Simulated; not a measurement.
# TeO2La2, a composed functional: a self-consistent calculation at fixed positions

Program: an electronic-structure code (development build), plane waves with its own PAW datasets. The cell is a known structure type with other elements put in, at an estimated volume, with no exact symmetry. It was generated, and needn't be a real material.

## Input

Lengths are in Å, energies in eV and positions fractional. Keys for the starting density, mixing and convergence are left out.

```yaml
crystal:
  lattice:
    - [-0.06636686, 4.16834347, -0.10054362]
    - [4.16171861, -0.06636686, 0.01707795]
    - [2.0205543, 2.21066471, -6.69700639]
  atoms:
    - { symbol: Te, position: [0.982013, 0.973808, 0.001031] }
    - { symbol: O, position: [0.286805, 0.766065, 0.49105] }
    - { symbol: O, position: [0.731689, 0.244769, 0.532469] }
    - { symbol: La, position: [0.352446, 0.376437, 0.298018] }
    - { symbol: La, position: [0.698637, 0.658734, 0.66579] }
kpoints:
  mp_grid: { grid: [5, 5, 3], shift: [0.5, 0.5, 0.0] }
magnetization:
  spin_polarized: false
scf:
  occupations: { method: fermi_dirac }
  lower_state_search: "off"
hamiltonian:
  pseudopotentials: { kind: paw }
  xc: { exchange: r2scan, correlation: pbe }
basis:
  ecutwfc: 500
```

## Result

- Free energy: -20670.5782 eV per cell, -4134.1156 eV per atom (its zero depends on the PAW datasets)
- Energy extrapolated to zero smearing: -20670.5782 eV per cell
- Valence electrons: 50
- k-points at the start of the run: 38
- Spin: not polarised

Electrons near each atom are the smooth valence density's integral over a sphere (radii in Å: Te 1.40, O 0.95, La 1.40). The spheres may overlap, only waves up to 11 Å⁻¹ are summed, and the values aren't ionic charges.

| Atom | Electrons |
|---|---|
| Te 1 | 14.20 |
| O 2 | 5.73 |
| O 3 | 5.75 |
| La 4 | 8.11 |
| La 5 | 8.31 |

Long-wave Fourier components of the smooth valence density, as the integral over the cell of the density times exp(-iG·r), in electrons:

| h k l | d, Å | Re | Im |
|---|---|---|---|
| 0 0 1 | 6.649 | -4.10 | 0.02 |
| 1 0 1 | 4.028 | 4.79 | 1.52 |
| 0 1 0 | 3.978 | 4.91 | 2.78 |
| 0 1 1 | 3.962 | 6.92 | 1.72 |
| 1 0 0 | 3.920 | 4.42 | 2.34 |
| 0 0 2 | 3.325 | 13.5 | -3.04 |
| 1 0 2 | 3.110 | 18.8 | 1.32 |
| 0 1 -1 | 3.044 | 15.3 | -0.17 |
| 0 1 2 | 3.023 | 15.7 | 2.68 |
| 1 -1 0 | 2.990 | 7.98 | -0.66 |
| 1 0 -1 | 2.965 | 19.6 | -0.95 |
| 1 1 1 | 2.897 | 7.35 | 2.73 |
| 1 -1 1 | 2.768 | 15.9 | -1.42 |
| 1 -1 -1 | 2.688 | 12.9 | 0.62 |

This state isn't known to be the ground state.
